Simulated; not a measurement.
# S4TaMo2, PBE: a self-consistent calculation at fixed positions

Program: an electronic-structure code (development build), plane waves with its own PAW datasets. The cell is a known structure type with other elements put in, at an estimated volume. It was generated, and needn't be a real material.

## Input

Lengths are in Å, energies in eV and positions fractional. Keys for the starting density, mixing and convergence are left out.

```yaml
crystal:
  lattice:
    - [0.0, 3.233863, 0.0]
    - [5.945072, 0.0, 0.0]
    - [-2.676501, 1.616932, -5.823632]
  atoms:
    - { symbol: S, position: [0.3675, 0.9726, 0.265] }
    - { symbol: S, position: [0.6325, 0.0274, 0.735] }
    - { symbol: Ta, position: [0.0, 0.0, 0.0] }
    - { symbol: S, position: [0.8938, 0.4493, 0.2124] }
    - { symbol: S, position: [0.1062, 0.5507, 0.7876] }
    - { symbol: Mo, position: [0.2561, 0.6904, 0.4878] }
    - { symbol: Mo, position: [0.7439, 0.3096, 0.5122] }
kpoints:
  mp_grid: { grid: [6, 4, 3], shift: [0.5, 0.0, 0.0] }
magnetization:
  spin_polarized: false
scf:
  occupations: { method: fermi_dirac }
  lower_state_search: "off"
hamiltonian:
  pseudopotentials: { kind: paw }
  xc: pbe
basis:
  ecutwfc: 420
```

## Result

- Free energy: -23457.2458 eV per cell, -3351.0351 eV per atom (its zero depends on the PAW datasets)
- Energy extrapolated to zero smearing: -23457.1803 eV per cell
- Valence electrons: 65
- k-points at the start of the run: 36
- Spin: not polarised

Electrons near each atom are the smooth valence density's integral over a sphere (radii in Å: S 1.32, Ta 1.40, Mo 1.40). The spheres may overlap, only waves up to 11 Å⁻¹ are summed, and the values aren't ionic charges.

| Atom | Electrons |
|---|---|
| S 1 | 5.69 |
| S 2 | 5.69 |
| Ta 3 | 11.65 |
| S 4 | 5.69 |
| S 5 | 5.69 |
| Mo 6 | 12.91 |
| Mo 7 | 12.91 |

Long-wave Fourier components of the smooth valence density, as its integral over the cell times exp(-iG·r), in electrons:

| h k l | d, Å | Re | Im |
|---|---|---|---|
| 0 0 1 | 5.824 | -11.4 | 0.00 |
| 0 1 0 | 5.402 | 2.18 | 0.00 |
| 0 1 -1 | 5.184 | 15.1 | 0.00 |
| 0 1 1 | 3.328 | 12.2 | 0.00 |
| 0 1 -2 | 3.176 | 3.59 | 0.00 |
| 1 0 0 | 3.116 | 6.86 | 0.00 |
| 1 0 1 | 3.116 | 6.86 | 0.00 |
| 0 2 -1 | 2.969 | 14.1 | 0.00 |
| 0 0 2 | 2.912 | 11.8 | 0.00 |
| 1 1 0 | 2.840 | 14.8 | 0.00 |
| 1 -1 1 | 2.840 | 14.8 | 0.00 |
| 0 2 0 | 2.701 | 3.29 | 0.00 |
| 0 2 -2 | 2.592 | -12.5 | 0.00 |
| 1 1 1 | 2.577 | -13.0 | 0.00 |

This state isn't known to be the ground state.
